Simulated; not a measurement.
# W2F6YRb, r2SCAN: a self-consistent calculation at fixed positions

Program: an electronic-structure code (development build), plane waves with its own PAW datasets. The cell is a known structure type with other elements put in, then strained and with its atoms displaced. It was generated, and needn't be a real material.

## Input

Lengths are in Å, energies in eV and positions fractional. Keys for the starting density, mixing and convergence are left out.

```yaml
crystal:
  lattice:
    - [-0.027659, 4.385113, 4.406072]
    - [4.424229, 0.028402, 4.350011]
    - [4.497525, 4.402348, -0.044894]
  atoms:
    - { symbol: W, position: [0.246962, 0.24672, 0.255288] }
    - { symbol: W, position: [0.745508, 0.767275, 0.722366] }
    - { symbol: F, position: [0.770289, 0.218588, 0.203144] }
    - { symbol: F, position: [0.224564, 0.774409, 0.215015] }
    - { symbol: F, position: [0.213313, 0.787827, 0.764841] }
    - { symbol: F, position: [0.805866, 0.232177, 0.767665] }
    - { symbol: F, position: [0.217606, 0.230178, 0.771686] }
    - { symbol: F, position: [0.774955, 0.745355, 0.229635] }
    - { symbol: "Y", position: [0.009672, 0.969992, 0.002476] }
    - { symbol: Rb, position: [0.497305, 0.501288, 0.512504] }
kpoints:
  mp_grid: { grid: [4, 4, 4], shift: [0.5, 0.5, 0.0] }
magnetization:
  spin_polarized: false
scf:
  occupations: { method: fermi_dirac }
  lower_state_search: "off"
hamiltonian:
  pseudopotentials: { kind: paw }
  xc: r2scan
basis:
  ecutwfc: 500
```

## Result

- Free energy: -32778.3676 eV per cell, -3277.8368 eV per atom (its zero depends on the PAW datasets)
- Energy extrapolated to zero smearing: -32778.1257 eV per cell
- Valence electrons: 90
- k-points at the start of the run: 32
- Spin: not polarised

Electrons near each atom are the smooth valence density's integral over a sphere (radii in Å: W 1.40, F 0.96, Y 1.40, Rb 1.40). The spheres may overlap, only waves up to 11 Å⁻¹ are summed, and the values aren't ionic charges.

| Atom | Electrons |
|---|---|
| W 1 | 11.71 |
| W 2 | 11.69 |
| F 3 | 6.75 |
| F 4 | 6.82 |
| F 5 | 6.82 |
| F 6 | 6.80 |
| F 7 | 6.75 |
| F 8 | 6.77 |
| Y 9 | 10.29 |
| Rb 10 | 7.67 |

Long-wave Fourier components of the smooth valence density, as its integral over the cell times exp(-iG·r), in electrons:

| h k l | d, Å | Re | Im |
|---|---|---|---|
| 0 0 1 | 5.152 | 5.59 | 0.61 |
| 1 0 0 | 5.126 | 9.24 | -0.74 |
| 1 1 1 | 5.084 | 10.2 | 1.70 |
| 0 1 0 | 5.041 | 7.83 | 1.42 |
| 0 1 1 | 4.474 | 7.32 | 0.64 |
| 1 1 0 | 4.400 | 6.58 | -0.91 |
| 1 0 1 | 4.379 | 7.52 | -0.13 |
| 1 0 -1 | 3.173 | 15.3 | -2.00 |
| 1 1 2 | 3.146 | 16.1 | 0.43 |
| 1 -1 0 | 3.113 | 15.2 | -0.81 |
| 2 1 1 | 3.108 | 15.8 | 3.44 |
| 1 2 1 | 3.102 | 14.7 | -2.56 |
| 0 1 -1 | 3.100 | 13.9 | -1.70 |
| 0 1 2 | 2.712 | 1.45 | 0.88 |

This state isn't known to be the ground state.
